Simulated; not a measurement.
# Hg2La2Cs2Se6, a composed functional: a self-consistent calculation at fixed positions

Program: an electronic-structure code (development build), plane waves with its own PAW datasets. The cell is strained, with displaced atoms. It was generated, and needn't be a real material.

## Input

Lengths are in Å, energies in eV and positions fractional. Keys for the starting density, mixing and convergence are left out.

```yaml
crystal:
  lattice:
    - [4.422959, 0.025267, 0.023087]
    - [2.166323, -7.861294, 0.082353]
    - [-0.059841, 0.102696, -11.274345]
  atoms:
    - { symbol: Hg, position: [0.475114, 0.078377, 0.750189] }
    - { symbol: Hg, position: [0.572665, 0.89117, 0.242541] }
    - { symbol: La, position: [0.993091, 0.995149, 0.012203] }
    - { symbol: La, position: [0.972307, 0.012471, 0.493037] }
    - { symbol: Cs, position: [0.748122, 0.503353, 0.752756] }
    - { symbol: Cs, position: [0.245998, 0.491901, 0.254417] }
    - { symbol: Se, position: [0.380243, 0.254585, 0.955879] }
    - { symbol: Se, position: [0.60301, 0.757784, 0.458132] }
    - { symbol: Se, position: [0.60952, 0.746887, 0.042419] }
    - { symbol: Se, position: [0.361774, 0.25587, 0.55748] }
    - { symbol: Se, position: [0.033726, 0.897273, 0.751526] }
    - { symbol: Se, position: [0.936654, 0.123602, 0.253647] }
kpoints:
  mp_grid: { grid: [4, 3, 2], shift: [0.5, 0.0, 0.0] }
magnetization:
  spin_polarized: false
scf:
  occupations: { method: fermi_dirac }
  lower_state_search: "off"
hamiltonian:
  pseudopotentials: { kind: paw }
  xc: { exchange: { b88: 0.24, slater: 0.76 }, correlation: pbe }
basis:
  ecutwfc: 420
```

## Result

- Free energy: -82494.1001 eV per cell, -6874.5083 eV per atom (its zero depends on the PAW datasets)
- Energy extrapolated to zero smearing: -82494.1000 eV per cell
- Valence electrons: 176
- k-points at the start of the run: 12
- Spin: not polarised

Electrons near each atom are the smooth valence density's integral over a sphere (radii in Å: Hg 1.40, La 1.40, Cs 1.40, Se 1.40). The spheres may overlap, only waves up to 11 Å⁻¹ are summed, and the values aren't ionic charges.

| Atom | Electrons |
|---|---|
| Hg 1 | 18.67 |
| Hg 2 | 18.61 |
| La 3 | 8.18 |
| La 4 | 8.19 |
| Cs 5 | 6.68 |
| Cs 6 | 6.67 |
| Se 7 | 14.95 |
| Se 8 | 14.96 |
| Se 9 | 15.04 |
| Se 10 | 15.01 |
| Se 11 | 15.06 |
| Se 12 | 15.03 |

Long-wave Fourier components of the smooth valence density, as its integral over the cell times exp(-iG·r), in electrons:

| h k l | d, Å | Re | Im |
|---|---|---|---|
| 0 0 1 | 11.273 | 1.01 | 0.46 |
| 0 1 0 | 7.873 | 56.3 | 0.69 |
| 0 1 -1 | 6.510 | -17.3 | -0.37 |
| 0 1 1 | 6.400 | 16.7 | 3.02 |
| 0 0 2 | 5.636 | -12.3 | -2.58 |
| 0 1 -2 | 4.623 | -22.6 | 1.10 |
| 0 1 2 | 4.544 | -23.5 | -0.53 |
| 1 0 0 | 4.271 | -30.5 | 5.36 |
| 1 1 0 | 4.245 | -28.5 | 1.72 |
| 1 0 -1 | 4.001 | -18.9 | 2.46 |
| 1 1 -1 | 3.993 | 20.0 | 2.30 |
| 1 0 1 | 3.987 | 15.6 | -1.00 |
| 1 1 1 | 3.953 | -19.7 | -1.05 |
| 0 2 0 | 3.936 | -14.8 | 3.79 |

This state isn't known to be the ground state.
